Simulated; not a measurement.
# SrO6GeIn, a composed functional: a self-consistent calculation at fixed positions

Program: an electronic-structure code (development build), plane waves with its own PAW datasets. The cell is a known structure type with other elements put in, at an estimated volume. It was generated, and needn't be a real material.

## Input

Lengths are in Å, energies in eV and positions fractional. Keys for the starting density, mixing and convergence are left out.

```yaml
crystal:
  lattice:
    - [2.508131, 4.34421, 0.0]
    - [-2.508131, 4.34421, 0.0]
    - [0.0, 0.0, 5.351243]
  atoms:
    - { symbol: Sr, position: [0.0, 0.0, 0.0] }
    - { symbol: O, position: [0.38, 0.625, 0.3111] }
    - { symbol: O, position: [0.995, 0.38, 0.3111] }
    - { symbol: O, position: [0.625, 0.995, 0.3111] }
    - { symbol: O, position: [0.995, 0.625, 0.6889] }
    - { symbol: O, position: [0.625, 0.38, 0.6889] }
    - { symbol: O, position: [0.38, 0.995, 0.6889] }
    - { symbol: Ge, position: [0.6667, 0.6666, 0.5] }
    - { symbol: In, position: [0.3333, 0.3334, 0.5] }
kpoints:
  mp_grid: { grid: [3, 3, 2], shift: [0, 0, 0] }
magnetization:
  spin_polarized: false
scf:
  occupations: { method: gaussian, width: 0.0112 }
hamiltonian:
  pseudopotentials: { kind: paw }
  xc: { exchange: pbesol, correlation: pbesol, exx: { coeff: 0.114 } }
basis:
  ecutwfc: 420
```

## Result

The hybrid ran on the mesh above. Its free energy and density were then corrected to a 4×4×4 mesh, by adding the change that a PBEsol run showed between the two meshes.

- Free energy: -16658.9068 eV per cell, -1850.9896 eV per atom (its zero depends on the PAW datasets)
- Valence electrons: 73
- k-points at the start of the run: 8
- Spin: not polarised

Electrons near each atom are the smooth valence density's integral over a sphere (radii in Å: Sr 1.40, O 0.95, Ge 1.40, In 1.40). The spheres may overlap, only waves up to 11 Å⁻¹ are summed, and the values aren't ionic charges.

| Atom | Electrons |
|---|---|
| Sr 1 | 8.01 |
| O 2 | 5.73 |
| O 3 | 5.73 |
| O 4 | 5.73 |
| O 5 | 5.73 |
| O 6 | 5.73 |
| O 7 | 5.73 |
| Ge 8 | 15.07 |
| In 9 | 13.41 |

Long-wave Fourier components of the smooth valence density, as its integral over the cell times exp(-iG·r), in electrons:

| h k l | d, Å | Re | Im |
|---|---|---|---|
| 0 0 1 | 5.351 | -27.5 | 0.00 |
| 0 1 0 | 4.344 | -8.38 | 1.99 |
| 1 0 0 | 4.344 | -8.37 | 1.99 |
| 1 1 0 | 4.344 | -8.37 | -1.99 |
| 0 1 1 | 3.373 | 15.9 | -1.90 |
| 0 1 -1 | 3.373 | 15.9 | -1.90 |
| 1 1 1 | 3.373 | 15.9 | 1.90 |
| 1 1 -1 | 3.373 | 15.9 | 1.90 |
| 1 0 1 | 3.373 | 15.9 | -1.90 |
| 1 0 -1 | 3.373 | 15.9 | -1.90 |
| 0 0 2 | 2.676 | 1.82 | 0.00 |
| 1 2 0 | 2.508 | 7.57 | 0.00 |
| 1 -1 0 | 2.508 | 7.57 | 0.00 |
| 2 1 0 | 2.508 | 7.57 | 0.00 |

This state isn't known to be the ground state.
